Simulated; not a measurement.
# Cs2MnCl6, PBEsol +U: a self-consistent calculation at fixed positions

Program: an electronic-structure code (development build), plane waves with its own PAW datasets. The cell is a known structure type with other elements put in, then strained and with its atoms displaced. It was generated, and needn't be a real material.

## Input

Lengths are in Å, energies in eV and positions fractional. Keys for the starting density, mixing and convergence are left out.

```yaml
crystal:
  lattice:
    - [0.074933, 5.015083, 4.879766]
    - [5.019181, 0.042493, 4.912206]
    - [5.079437, 5.107779, -0.017763]
  atoms:
    - { symbol: Cs, position: [0.255678, 0.253955, 0.231057] }
    - { symbol: Cs, position: [0.69379, 0.765946, 0.730456] }
    - { symbol: Mn, position: [0.980631, 0.010278, 0.985929] }
    - { symbol: Cl, position: [0.792597, 0.204283, 0.204329] }
    - { symbol: Cl, position: [0.211065, 0.794277, 0.208661] }
    - { symbol: Cl, position: [0.230417, 0.768032, 0.835946] }
    - { symbol: Cl, position: [0.790622, 0.207741, 0.806042] }
    - { symbol: Cl, position: [0.217835, 0.182847, 0.769683] }
    - { symbol: Cl, position: [0.775552, 0.847669, 0.207176] }
kpoints:
  mp_grid: { grid: [3, 3, 3], shift: [0.5, 0.0, 0.0] }
magnetization:
  spin_polarized: true
scf:
  occupations: { method: fermi_dirac }
hamiltonian:
  pseudopotentials: { kind: paw }
  xc: pbesol
  hubbard:
    projectors: all-electron-ortho-atomic
    sites: [{ species: Mn, l: d, u_eff: 2.41 }]
    double_counting: amf
basis:
  ecutwfc: 420
```

## Result

- Free energy: -21413.0934 eV per cell, -2379.2326 eV per atom (its zero depends on the PAW datasets)
- Energy extrapolated to zero smearing: -21413.0927 eV per cell
- Valence electrons: 75
- k-points at the start of the run: 14
- Spin: collinear
- Total spin moment of the cell: about 3.0 μB

Electrons near each atom are the smooth valence density's integral over a sphere (radii in Å: Cs 1.40, Mn 1.40, Cl 1.28). The spheres may overlap, only waves up to 11 Å⁻¹ are summed, and the values aren't ionic charges. The spin moments are the program's own, from other spheres that don't overlap.

| Atom | Electrons | Spin moment, μB |
|---|---|---|
| Cs 1 | 6.69 | 0.01 |
| Cs 2 | 6.72 | 0.01 |
| Mn 3 | 17.20 | 1.87 |
| Cl 4 | 6.39 | 0.03 |
| Cl 5 | 6.29 | 0.00 |
| Cl 6 | 6.47 | 0.06 |
| Cl 7 | 6.64 | 0.08 |
| Cl 8 | 6.44 | 0.05 |
| Cl 9 | 6.75 | 0.10 |

Eigenvalues of the Hubbard occupation matrices (spin up; spin down):

- Mn 3 3d: 0.49 0.51 0.98 0.98 0.98; 0.24 0.26 0.28 0.47 0.50

Long-wave Fourier components of the smooth valence density, as its integral over the cell times exp(-iG·r), in electrons:

| h k l | d, Å | Re | Im |
|---|---|---|---|
| 0 0 1 | 5.820 | 23.7 | 0.51 |
| 1 1 1 | 5.792 | 28.7 | 1.41 |
| 0 1 0 | 5.730 | 24.8 | -1.20 |
| 1 0 0 | 5.679 | 17.9 | 0.92 |
| 1 0 1 | 5.039 | 13.6 | -1.08 |
| 0 1 1 | 5.011 | 13.5 | -0.83 |
| 1 1 0 | 4.905 | 14.9 | 0.29 |
| 1 1 2 | 3.602 | 13.9 | 8.07 |
| 0 1 -1 | 3.533 | 13.5 | -0.63 |
| 1 2 1 | 3.510 | 16.0 | 2.17 |
| 1 -1 0 | 3.506 | 11.2 | 5.92 |
| 1 0 -1 | 3.499 | 12.5 | 1.05 |
| 2 1 1 | 3.497 | 11.9 | 4.52 |
| 1 0 2 | 3.060 | 11.1 | 3.05 |

This state isn't known to be the ground state.
